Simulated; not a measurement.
# Fe2Cl2O2, PBE +U with spin-orbit coupling: a self-consistent calculation at fixed positions

Program: an electronic-structure code (development build), plane waves with its own PAW datasets. The cell matches entry 2106381 of the Crystallography Open Database, at 1.004 times its volume per atom.

## Input

Lengths are in Å, energies in eV and positions fractional. Keys for the starting density, mixing and convergence are left out.

```yaml
crystal:
  lattice:
    - [3.78543038, 0.0, 0.0]
    - [0.0, 7.92837364, 0.0]
    - [0.0, 0.0, 3.30674368]
  atoms:
    - { symbol: Fe, position: [0.25, 0.11568, 0.75], spin: 4, spin_axis: [1.0, 0.0, 0.0] }
    - { symbol: Fe, position: [0.75, 0.88432, 0.25], spin: 4, spin_axis: [-0.5, 0.86602, 0.0] }
    - { symbol: Cl, position: [0.25, 0.33003, 0.25] }
    - { symbol: Cl, position: [0.75, 0.66997, 0.75] }
    - { symbol: O, position: [0.25, 0.95168, 0.25] }
    - { symbol: O, position: [0.75, 0.04832, 0.75] }
kpoints:
  mp_grid: { grid: [5, 3, 5], shift: [0.0, 0.5, 0.5] }
magnetization:
  noncollinear: true
  spin_orbit: true
scf:
  occupations: { method: fermi_dirac }
hamiltonian:
  pseudopotentials: { kind: paw_fr }
  xc: pbe
  hubbard:
    projectors: all-electron-ortho-atomic
    sites: [{ species: Fe, l: d, u_eff: 5.42 }]
basis:
  ecutwfc: 420
```

## Result

- Free energy: -12252.0384 eV per cell, -2042.0064 eV per atom (its zero depends on the PAW datasets)
- Energy extrapolated to zero smearing: -12252.0384 eV per cell
- Valence electrons: 58
- k-points at the start of the run: 40
- Spin: spinor wavefunctions
- Total spin moment of the cell: about (0.0, 0.0, 0.0) μB

Electrons near each atom are the smooth valence density's integral over a sphere (radii in Å: Fe 1.40, Cl 1.28, O 0.95). The spheres may overlap, only waves up to 11 Å⁻¹ are summed, and the values aren't ionic charges. The spin moments are the program's own, under a smooth weight round each atom that overlaps its neighbours', so an atom can show some of a neighbour's spin and they needn't add up to the total.

| Atom | Electrons | Spin moment (x, y, z), μB |
|---|---|---|
| Fe 1 | 15.56 | 3.99, -0.10, 0.00 |
| Fe 2 | 15.56 | -3.99, 0.07, 0.00 |
| Cl 3 | 6.26 | 0.22, -0.01, 0.00 |
| Cl 4 | 6.26 | -0.22, 0.00, 0.00 |
| O 5 | 5.75 | -0.14, 0.00, 0.00 |
| O 6 | 5.75 | 0.14, -0.01, 0.00 |

Eigenvalues of the Hubbard occupation matrices (spin and orbital together):

- Fe 1 3d: 0.06 0.08 0.09 0.28 0.32 0.99 0.99 1.00 1.00 1.00
- Fe 2 3d: 0.06 0.08 0.09 0.28 0.32 0.99 0.99 1.00 1.00 1.00

Long-wave Fourier components of the smooth valence density, as its integral over the cell times exp(-iG·r), in electrons:

| h k l | d, Å | Re | Im |
|---|---|---|---|
| 0 1 0 | 7.928 | 27.2 | 0.00 |
| 0 2 0 | 3.964 | 6.25 | 0.00 |
| 1 1 0 | 3.416 | -20.1 | 0.00 |
| 1 -1 0 | 3.416 | 20.1 | 0.00 |
| 0 1 1 | 3.052 | 11.2 | 0.00 |
| 0 1 -1 | 3.052 | -11.2 | 0.00 |
| 1 2 0 | 2.738 | -11.1 | 0.00 |
| 1 -2 0 | 2.738 | 11.1 | 0.00 |
| 0 3 0 | 2.643 | -1.07 | 0.00 |
| 0 2 1 | 2.539 | 29.0 | 0.00 |
| 0 2 -1 | 2.539 | -29.0 | 0.00 |
| 1 0 1 | 2.490 | 6.95 | 0.00 |
| 1 0 -1 | 2.490 | -6.95 | 0.00 |
| 1 1 1 | 2.376 | 9.37 | 0.00 |

This state isn't known to be the ground state.
